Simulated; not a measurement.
# Os2LuSi2, PBE: a self-consistent calculation at fixed positions

Program: an electronic-structure code (development build), plane waves with its own PAW datasets. The cell is strained, with displaced atoms. It was generated, and needn't be a real material.

## Input

Lengths are in Å, energies in eV and positions fractional. Keys for the starting density, mixing and convergence are left out.

```yaml
crystal:
  lattice:
    - [-0.106397, 4.25788, 0.136279]
    - [4.048011, -0.106397, -0.011551]
    - [1.984228, 1.917398, -4.959308]
  atoms:
    - { symbol: Os, position: [0.78312, 0.241124, 0.48409] }
    - { symbol: Os, position: [0.243196, 0.718494, 0.51254] }
    - { symbol: Lu, position: [0.995582, 0.977024, 0.016918] }
    - { symbol: Si, position: [0.356334, 0.388364, 0.267718] }
    - { symbol: Si, position: [0.628024, 0.62454, 0.777539] }
kpoints:
  mp_grid: { grid: [5, 5, 4], shift: [0.5, 0.5, 0.0] }
magnetization:
  spin_polarized: false
scf:
  occupations: { method: fermi_dirac }
  lower_state_search: "off"
hamiltonian:
  pseudopotentials: { kind: paw }
  xc: pbe
basis:
  ecutwfc: 420
```

## Result

- Free energy: -38775.6165 eV per cell, -7755.1233 eV per atom (its zero depends on the PAW datasets)
- Energy extrapolated to zero smearing: -38775.5664 eV per cell
- Valence electrons: 65
- k-points at the start of the run: 51
- Spin: not polarised

Electrons near each atom are the smooth valence density's integral over a sphere (radii in Å: Os 1.40, Lu 1.40, Si 1.40). The spheres may overlap, only waves up to 11 Å⁻¹ are summed, and the values aren't ionic charges.

| Atom | Electrons |
|---|---|
| Os 1 | 15.05 |
| Os 2 | 15.08 |
| Lu 3 | 22.80 |
| Si 4 | 4.26 |
| Si 5 | 3.77 |

Long-wave Fourier components of the smooth valence density, as its integral over the cell times exp(-iG·r), in electrons:

| h k l | d, Å | Re | Im |
|---|---|---|---|
| 0 0 1 | 5.014 | -4.48 | -2.59 |
| 1 0 0 | 4.003 | 20.0 | 0.18 |
| 1 0 1 | 3.825 | 15.7 | -1.18 |
| 0 1 1 | 3.755 | 16.4 | 1.14 |
| 0 1 0 | 3.747 | 14.8 | 2.66 |
| 1 -1 0 | 3.006 | 1.39 | 2.08 |
| 1 1 1 | 2.857 | 1.31 | -0.14 |
| 1 0 -1 | 2.711 | 13.7 | 2.72 |
| 1 -1 -1 | 2.634 | 30.8 | -3.63 |
| 0 1 2 | 2.580 | 17.9 | -1.12 |
| 0 1 -1 | 2.573 | 18.3 | 4.19 |
| 1 0 2 | 2.550 | 15.1 | -2.95 |
| 1 1 0 | 2.526 | 29.5 | 3.29 |
| 1 -1 1 | 2.526 | 29.6 | -6.36 |

This state isn't known to be the ground state.
